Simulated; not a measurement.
# Cl6HfCs2, BLYP: a self-consistent calculation at fixed positions

Program: an electronic-structure code (development build), plane waves with its own PAW datasets. The cell is a known structure type with other elements put in, at an estimated volume. It was generated, and needn't be a real material.

## Input

Lengths are in Å, energies in eV and positions fractional. Keys for the starting density, mixing and convergence are left out.

```yaml
crystal:
  lattice:
    - [0.0, 5.208373, 5.208373]
    - [5.208373, 0.0, 5.208373]
    - [5.208373, 5.208373, 0.0]
  atoms:
    - { symbol: Cl, position: [0.7563, 0.2437, 0.2437] }
    - { symbol: Cl, position: [0.2437, 0.7563, 0.2437] }
    - { symbol: Cl, position: [0.2437, 0.7563, 0.7563] }
    - { symbol: Cl, position: [0.7563, 0.2437, 0.7563] }
    - { symbol: Cl, position: [0.2437, 0.2437, 0.7563] }
    - { symbol: Cl, position: [0.7563, 0.7563, 0.2437] }
    - { symbol: Hf, position: [0.0, 0.0, 0.0] }
    - { symbol: Cs, position: [0.25, 0.25, 0.25] }
    - { symbol: Cs, position: [0.75, 0.75, 0.75] }
kpoints:
  mp_grid: { grid: [3, 3, 3], shift: [0.0, 0.0, 0.0] }
magnetization:
  spin_polarized: false
scf:
  occupations: { method: fermi_dirac }
  lower_state_search: "off"
hamiltonian:
  pseudopotentials: { kind: paw }
  xc: blyp
basis:
  ecutwfc: 420
```

## Result

- Free energy: -33649.8510 eV per cell, -3738.8723 eV per atom (its zero depends on the PAW datasets)
- Energy extrapolated to zero smearing: -33649.8510 eV per cell
- Valence electrons: 86
- k-points at the start of the run: 4
- Spin: not polarised

Electrons near each atom are the smooth valence density's integral over a sphere (radii in Å: Cl 1.28, Hf 1.40, Cs 1.40). The spheres may overlap, only waves up to 11 Å⁻¹ are summed, and the values aren't ionic charges.

| Atom | Electrons |
|---|---|
| Cl 1 | 6.22 |
| Cl 2 | 6.22 |
| Cl 3 | 6.22 |
| Cl 4 | 6.22 |
| Cl 5 | 6.22 |
| Cl 6 | 6.22 |
| Hf 7 | 23.74 |
| Cs 8 | 6.68 |
| Cs 9 | 6.68 |

Long-wave Fourier components of the smooth valence density, as its integral over the cell times exp(-iG·r), in electrons:

| h k l | d, Å | Re | Im |
|---|---|---|---|
| 0 0 1 | 6.014 | 24.2 | 0.00 |
| 0 1 0 | 6.014 | 24.2 | 0.00 |
| 1 0 0 | 6.014 | 24.2 | 0.00 |
| 1 1 1 | 6.014 | 24.2 | 0.00 |
| 0 1 1 | 5.208 | 21.4 | 0.00 |
| 1 0 1 | 5.208 | 21.4 | 0.00 |
| 1 1 0 | 5.208 | 21.4 | 0.00 |
| 0 1 -1 | 3.683 | 18.8 | 0.00 |
| 1 0 -1 | 3.683 | 18.8 | 0.00 |
| 1 1 2 | 3.683 | 18.8 | 0.00 |
| 1 -1 0 | 3.683 | 18.8 | 0.00 |
| 1 2 1 | 3.683 | 18.8 | 0.00 |
| 2 1 1 | 3.683 | 18.8 | 0.00 |
| 0 1 2 | 3.141 | 17.4 | 0.00 |

This state isn't known to be the ground state.
